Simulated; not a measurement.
# Re2CuS4, a composed functional: a self-consistent calculation at fixed positions

Program: an electronic-structure code (development build), plane waves with its own PAW datasets. The cell is a known structure type with other elements put in, then strained and with its atoms displaced. It was generated, and needn't be a real material.

## Input

Lengths are in Å, energies in eV and positions fractional. Keys for the starting density, mixing and convergence are left out.

```yaml
crystal:
  lattice:
    - [0.001854, 5.412821, -0.046438]
    - [5.407805, 0.001854, 0.010427]
    - [2.695083, 2.750746, -5.062475]
  atoms:
    - { symbol: Re, position: [0.496011, 0.505557, 0.000936] }
    - { symbol: Cu, position: [0.994122, 0.00053, 0.004272] }
    - { symbol: Re, position: [0.757769, 0.250316, 0.500124] }
    - { symbol: S, position: [0.381997, 0.418651, 0.736114] }
    - { symbol: S, position: [0.584737, 0.122627, 0.270137] }
    - { symbol: S, position: [0.872951, 0.856357, 0.728025] }
    - { symbol: S, position: [0.142887, 0.604182, 0.274826] }
kpoints:
  mp_grid: { grid: [4, 4, 4], shift: [0.0, 0.0, 0.0] }
magnetization:
  spin_polarized: false
scf:
  occupations: { method: fermi_dirac, width: 0.0986 }
  lower_state_search: "off"
hamiltonian:
  pseudopotentials: { kind: paw }
  xc: { exchange: r2scan, correlation: pbe }
basis:
  ecutwfc: 500
```

## Result

- Free energy: -32011.4939 eV per cell, -4573.0706 eV per atom (its zero depends on the PAW datasets)
- Energy extrapolated to zero smearing: -32011.4215 eV per cell
- Valence electrons: 73
- k-points at the start of the run: 36
- Spin: not polarised

Electrons near each atom are the smooth valence density's integral over a sphere (radii in Å: Re 1.40, Cu 1.40, S 1.32). The spheres may overlap, only waves up to 11 Å⁻¹ are summed, and the values aren't ionic charges.

| Atom | Electrons |
|---|---|
| Re 1 | 14.00 |
| Cu 2 | 18.27 |
| Re 3 | 13.74 |
| S 4 | 5.54 |
| S 5 | 5.53 |
| S 6 | 5.64 |
| S 7 | 5.67 |

Long-wave Fourier components of the smooth valence density, as its integral over the cell times exp(-iG·r), in electrons:

| h k l | d, Å | Re | Im |
|---|---|---|---|
| 0 0 1 | 5.044 | 14.8 | -0.49 |
| 1 0 1 | 4.804 | 3.32 | -10.7 |
| 0 1 0 | 4.774 | 3.88 | -10.3 |
| 0 1 1 | 4.758 | 3.82 | 10.3 |
| 1 0 0 | 4.735 | 4.69 | 10.8 |
| 1 1 1 | 3.827 | 16.0 | 0.36 |
| 1 -1 0 | 3.824 | 16.0 | 2.21 |
| 1 -1 1 | 3.069 | 31.3 | 10.8 |
| 1 1 2 | 3.063 | 31.4 | -11.4 |
| 1 1 0 | 3.035 | 30.9 | 10.4 |
| 1 -1 -1 | 3.026 | 31.5 | -9.18 |
| 1 0 2 | 2.878 | 7.98 | 7.79 |
| 0 1 -1 | 2.861 | 7.42 | 8.57 |
| 0 1 2 | 2.851 | 7.46 | -8.81 |

This state isn't known to be the ground state.
